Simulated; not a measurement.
# Co2Cr4F8, LDA: a self-consistent calculation at fixed positions

Program: an electronic-structure code (development build), plane waves with its own PAW datasets. The cell is a known structure type with other elements put in, at an estimated volume. It was generated, and needn't be a real material.

## Input

Lengths are in Å, energies in eV and positions fractional. Keys for the starting density, mixing and convergence are left out.

```yaml
crystal:
  lattice:
    - [0.0, 4.34760128, 4.34760128]
    - [4.34760128, 0.0, 4.34760128]
    - [4.34760128, 4.34760128, 0.0]
  atoms:
    - { symbol: Co, position: [0.125, 0.125, 0.125] }
    - { symbol: Co, position: [0.875, 0.875, 0.875] }
    - { symbol: Cr, position: [0.5, 0.5, 0.5] }
    - { symbol: Cr, position: [0.0, 0.5, 0.5] }
    - { symbol: Cr, position: [0.5, 0.5, 0.0] }
    - { symbol: Cr, position: [0.5, 0.0, 0.5] }
    - { symbol: F, position: [0.261, 0.261, 0.261] }
    - { symbol: F, position: [0.283, 0.739, 0.739] }
    - { symbol: F, position: [0.261, 0.261, 0.717] }
    - { symbol: F, position: [0.739, 0.283, 0.739] }
    - { symbol: F, position: [0.717, 0.261, 0.261] }
    - { symbol: F, position: [0.739, 0.739, 0.739] }
    - { symbol: F, position: [0.261, 0.717, 0.261] }
    - { symbol: F, position: [0.739, 0.739, 0.283] }
kpoints:
  mp_grid: { grid: [4, 4, 4], shift: [0.0, 0.0, 0.0] }
magnetization:
  spin_polarized: false
scf:
  occupations: { method: fermi_dirac }
  lower_state_search: "off"
hamiltonian:
  pseudopotentials: { kind: paw }
  xc: lda
basis:
  ecutwfc: 420
```

## Result

- Free energy: -29752.8914 eV per cell, -2125.2065 eV per atom (its zero depends on the PAW datasets)
- Energy extrapolated to zero smearing: -29752.3378 eV per cell
- Valence electrons: 146
- k-points at the start of the run: 8
- Spin: not polarised

Electrons near each atom are the smooth valence density's integral over a sphere (radii in Å: Co 1.39, Cr 1.40, F 0.96). The spheres may overlap, only waves up to 11 Å⁻¹ are summed, and the values aren't ionic charges.

| Atom | Electrons |
|---|---|
| Co 1 | 16.47 |
| Co 2 | 16.47 |
| Cr 3 | 13.53 |
| Cr 4 | 13.53 |
| Cr 5 | 13.53 |
| Cr 6 | 13.53 |
| F 7 | 6.71 |
| F 8 | 6.71 |
| F 9 | 6.71 |
| F 10 | 6.71 |
| F 11 | 6.71 |
| F 12 | 6.71 |
| F 13 | 6.71 |
| F 14 | 6.71 |

Long-wave Fourier components of the smooth valence density, as its integral over the cell times exp(-iG·r), in electrons:

| h k l | d, Å | Re | Im |
|---|---|---|---|
| 0 0 1 | 5.020 | -7.57 | 0.00 |
| 0 1 0 | 5.020 | -7.57 | 0.00 |
| 1 0 0 | 5.020 | -7.57 | 0.00 |
| 1 1 1 | 5.020 | 7.57 | 0.00 |
| 0 1 -1 | 3.074 | 26.3 | 0.00 |
| 1 0 -1 | 3.074 | 26.3 | 0.00 |
| 1 1 2 | 3.074 | -26.3 | 0.00 |
| 1 2 1 | 3.074 | -26.3 | 0.00 |
| 1 -1 0 | 3.074 | 26.3 | 0.00 |
| 2 1 1 | 3.074 | -26.3 | 0.00 |
| 0 1 2 | 2.622 | -32.2 | 0.00 |
| 0 2 1 | 2.622 | -32.2 | 0.00 |
| 1 0 2 | 2.622 | -32.2 | 0.00 |
| 1 1 -1 | 2.622 | 32.2 | 0.00 |

This state isn't known to be the ground state.
